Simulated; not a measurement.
# SrGa4, PBE0: a self-consistent calculation at fixed positions

Program: an electronic-structure code (development build), plane waves with its own PAW datasets. The cell is strained, with displaced atoms. It was generated, and needn't be a real material.

## Input

Lengths are in Å, energies in eV and positions fractional. Keys for the starting density, mixing and convergence are left out.

```yaml
crystal:
  lattice:
    - [0.132254, 4.393756, 0.00581]
    - [4.366602, 0.132254, -0.014045]
    - [2.266431, 2.255972, -5.374263]
  atoms:
    - { symbol: Sr, position: [0.008533, 0.003371, 0.981655] }
    - { symbol: Ga, position: [0.386274, 0.390981, 0.230077] }
    - { symbol: Ga, position: [0.615697, 0.61262, 0.77481] }
    - { symbol: Ga, position: [0.749289, 0.250474, 0.483667] }
    - { symbol: Ga, position: [0.222647, 0.733481, 0.509175] }
kpoints:
  mp_grid: { grid: [3, 3, 2], shift: [0, 0, 0] }
magnetization:
  spin_polarized: false
scf:
  occupations: { method: fermi_dirac, width: 0.0402 }
hamiltonian:
  pseudopotentials: { kind: paw }
  xc: pbe0
basis:
  ecutwfc: 420
```

## Result

The hybrid ran on the mesh above. Its free energy and density were then corrected to a 5×5×4 mesh, by adding the change that a PBE run showed between the two meshes.

- Free energy: -18682.4665 eV per cell, -3736.4933 eV per atom (its zero depends on the PAW datasets)
- Valence electrons: 62
- k-points at the start of the run: 10
- Spin: not polarised

Electrons near each atom are the smooth valence density's integral over a sphere (radii in Å: Sr 1.40, Ga 1.40). The spheres may overlap, only waves up to 11 Å⁻¹ are summed, and the values aren't ionic charges.

| Atom | Electrons |
|---|---|
| Sr 1 | 8.03 |
| Ga 2 | 12.22 |
| Ga 3 | 12.20 |
| Ga 4 | 12.06 |
| Ga 5 | 12.07 |

Long-wave Fourier components of the smooth valence density, as its integral over the cell times exp(-iG·r), in electrons:

| h k l | d, Å | Re | Im |
|---|---|---|---|
| 0 0 1 | 5.370 | -12.1 | 0.31 |
| 1 0 0 | 4.066 | -7.84 | -0.09 |
| 1 0 1 | 4.058 | -9.80 | 0.72 |
| 0 1 1 | 4.050 | -9.97 | 0.96 |
| 0 1 0 | 4.031 | -11.0 | -0.01 |
| 1 1 1 | 3.191 | 5.16 | -3.45 |
| 1 -1 0 | 3.004 | 4.46 | -0.75 |
| 1 0 -1 | 2.778 | 10.8 | -0.81 |
| 0 1 2 | 2.776 | 15.7 | 0.64 |
| 1 0 2 | 2.770 | 12.1 | 0.20 |
| 0 1 -1 | 2.758 | 15.6 | -0.47 |
| 1 1 2 | 2.746 | 23.3 | 3.68 |
| 1 1 0 | 2.740 | 23.7 | 2.01 |
| 0 0 2 | 2.685 | 4.20 | 2.16 |

This state isn't known to be the ground state.
